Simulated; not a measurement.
# Cd2O6Cl2H2TmNb2Br, a composed functional: a self-consistent calculation at fixed positions

Program: an electronic-structure code (development build), plane waves with its own PAW datasets. The cell is a stack of two films. It was generated, and needn't be a real material.

## Input

Lengths are in Å, energies in eV and positions fractional. Keys for the starting density, mixing and convergence are left out.

```yaml
crystal:
  lattice:
    - [9.894106, -0.004358, 0.003202]
    - [-0.001624, 3.694829, 0.004013]
    - [0.002343, 0.007883, 7.236018]
  atoms:
    - { symbol: Cd, position: [0.668653, 0.795162, 0.388617] }
    - { symbol: Cd, position: [0.174098, 0.287371, 0.239117] }
    - { symbol: O, position: [0.755666, 0.798239, 0.084304] }
    - { symbol: O, position: [0.255722, 0.781951, 0.07525] }
    - { symbol: Cl, position: [0.007461, 0.793953, 0.400931] }
    - { symbol: Cl, position: [0.511172, 0.280397, 0.237239] }
    - { symbol: H, position: [0.852427, 0.781562, 0.081856] }
    - { symbol: H, position: [0.350205, 0.790674, 0.080071] }
    - { symbol: Tm, position: [0.905523, 0.620727, 0.916787] }
    - { symbol: Nb, position: [0.742163, 0.123312, 0.577304] }
    - { symbol: Nb, position: [0.208826, 0.126279, 0.812524] }
    - { symbol: Br, position: [0.477819, 0.614793, 0.695738] }
    - { symbol: O, position: [0.777526, 0.122216, 0.842221] }
    - { symbol: O, position: [0.851379, 0.627285, 0.63309] }
    - { symbol: O, position: [0.026333, 0.116803, 0.977355] }
    - { symbol: O, position: [0.1006, 0.606696, 0.759309] }
kpoints:
  mp_grid: { grid: [2, 5, 3], shift: [0.0, 0.5, 0.0] }
magnetization:
  spin_polarized: false
scf:
  occupations: { method: gaussian, width: 0.1174 }
  lower_state_search: standard
hamiltonian:
  pseudopotentials: { kind: paw }
  xc: { exchange: r2scan, correlation: pbe }
basis:
  ecutwfc: 500
```

## Result

- Free energy: -46979.3000 eV per cell, -2936.2062 eV per atom (its zero depends on the PAW datasets)
- Energy extrapolated to zero smearing: -46979.2415 eV per cell
- Valence electrons: 148
- k-points at the start of the run: 16
- Spin: not polarised

Electrons near each atom are the smooth valence density's integral over a sphere (radii in Å: Cd 1.40, O 0.95, Cl 1.28, H 0.66, Tm 1.40, Nb 1.40, Br 1.40). The spheres may overlap, only waves up to 11 Å⁻¹ are summed, and the values aren't ionic charges.

| Atom | Electrons |
|---|---|
| Cd 1 | 19.54 |
| Cd 2 | 18.48 |
| O 3 | 5.88 |
| O 4 | 5.88 |
| Cl 5 | 6.22 |
| Cl 6 | 6.23 |
| H 7 | 1.33 |
| H 8 | 1.14 |
| Tm 9 | 21.57 |
| Nb 10 | 12.16 |
| Nb 11 | 10.96 |
| Br 12 | 6.05 |
| O 13 | 5.67 |
| O 14 | 5.72 |
| O 15 | 5.71 |
| O 16 | 5.66 |

Long-wave Fourier components of the smooth valence density, as its integral over the cell times exp(-iG·r), in electrons:

| h k l | d, Å | Re | Im |
|---|---|---|---|
| 1 0 0 | 9.894 | 28.7 | 17.8 |
| 0 0 1 | 7.236 | 10.3 | 1.12 |
| 1 0 1 | 5.843 | 13.6 | -2.86 |
| 1 0 -1 | 5.839 | 34.1 | -30.7 |
| 2 0 0 | 4.947 | -24.7 | -13.7 |
| 2 0 1 | 4.085 | -21.3 | 25.8 |
| 2 0 -1 | 4.083 | 31.8 | 15.0 |
| 0 1 0 | 3.695 | -0.44 | 13.9 |
| 0 0 2 | 3.618 | -6.88 | 19.9 |
| 1 -1 0 | 3.462 | 19.7 | 1.28 |
| 1 1 0 | 3.460 | -37.5 | 4.83 |
| 1 0 2 | 3.399 | -4.97 | 40.6 |
| 1 0 -2 | 3.397 | 16.3 | 16.2 |
| 3 0 0 | 3.298 | -14.7 | 4.76 |

This state isn't known to be the ground state.
